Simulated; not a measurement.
# Tl2Ge2Se4, a composed functional: a self-consistent calculation at fixed positions

Program: an electronic-structure code (development build), plane waves with its own PAW datasets. The cell is a known structure type with other elements put in, at an estimated volume. It was generated, and needn't be a real material.

## Input

Lengths are in Å, energies in eV and positions fractional. Keys for the starting density, mixing and convergence are left out.

```yaml
crystal:
  lattice:
    - [0.0, 0.0, 6.516226]
    - [4.088762, -4.088762, 3.258113]
    - [4.088762, 4.088762, -3.258113]
  atoms:
    - { symbol: Tl, position: [0.25, 0.0, 0.0] }
    - { symbol: Tl, position: [0.75, 0.0, 0.0] }
    - { symbol: Ge, position: [0.75, 0.5, 0.5] }
    - { symbol: Ge, position: [0.25, 0.5, 0.5] }
    - { symbol: Se, position: [0.657, 0.5, 0.814] }
    - { symbol: Se, position: [0.157, 0.186, 0.5] }
    - { symbol: Se, position: [0.343, 0.5, 0.186] }
    - { symbol: Se, position: [0.843, 0.814, 0.5] }
kpoints:
  mp_grid: { grid: [4, 3, 3], shift: [0.0, 0.0, 0.0] }
magnetization:
  spin_polarized: false
scf:
  occupations: { method: fermi_dirac }
  lower_state_search: "off"
hamiltonian:
  pseudopotentials: { kind: paw }
  xc:
    exchange: { pbe: { weight: 1.0, kappa: 0.647, mu: 0.2312 } }
    correlation: lda
basis:
  ecutwfc: 420
```

## Result

- Free energy: -53813.5891 eV per cell, -6726.6986 eV per atom (its zero depends on the PAW datasets)
- Energy extrapolated to zero smearing: -53813.5278 eV per cell
- Valence electrons: 118
- k-points at the start of the run: 14
- Spin: not polarised

Electrons near each atom are the smooth valence density's integral over a sphere (radii in Å: Tl 1.40, Ge 1.40, Se 1.40). The spheres may overlap, only waves up to 11 Å⁻¹ are summed, and the values aren't ionic charges.

| Atom | Electrons |
|---|---|
| Tl 1 | 11.16 |
| Tl 2 | 11.16 |
| Ge 3 | 13.04 |
| Ge 4 | 13.04 |
| Se 5 | 15.07 |
| Se 6 | 15.07 |
| Se 7 | 15.07 |
| Se 8 | 15.07 |

Long-wave Fourier components of the smooth valence density, as its integral over the cell times exp(-iG·r), in electrons:

| h k l | d, Å | Re | Im |
|---|---|---|---|
| 0 0 1 | 5.782 | -20.6 | 0.00 |
| 0 1 0 | 5.782 | -20.6 | 0.00 |
| 0 1 1 | 4.089 | 20.1 | 0.00 |
| 0 1 -1 | 4.089 | 20.1 | 0.00 |
| 2 1 -1 | 3.258 | 11.0 | 0.00 |
| 1 0 1 | 3.189 | -34.9 | 0.00 |
| 1 0 -2 | 3.189 | 34.9 | 0.00 |
| 1 1 1 | 3.189 | 34.9 | 0.00 |
| 1 1 -2 | 3.189 | -34.9 | 0.00 |
| 1 2 0 | 3.189 | -34.9 | 0.00 |
| 1 2 -1 | 3.189 | 34.9 | 0.00 |
| 1 -1 0 | 3.189 | 34.9 | 0.00 |
| 1 -1 -1 | 3.189 | -34.9 | 0.00 |
| 0 0 2 | 2.891 | 38.5 | 0.00 |

This state isn't known to be the ground state.
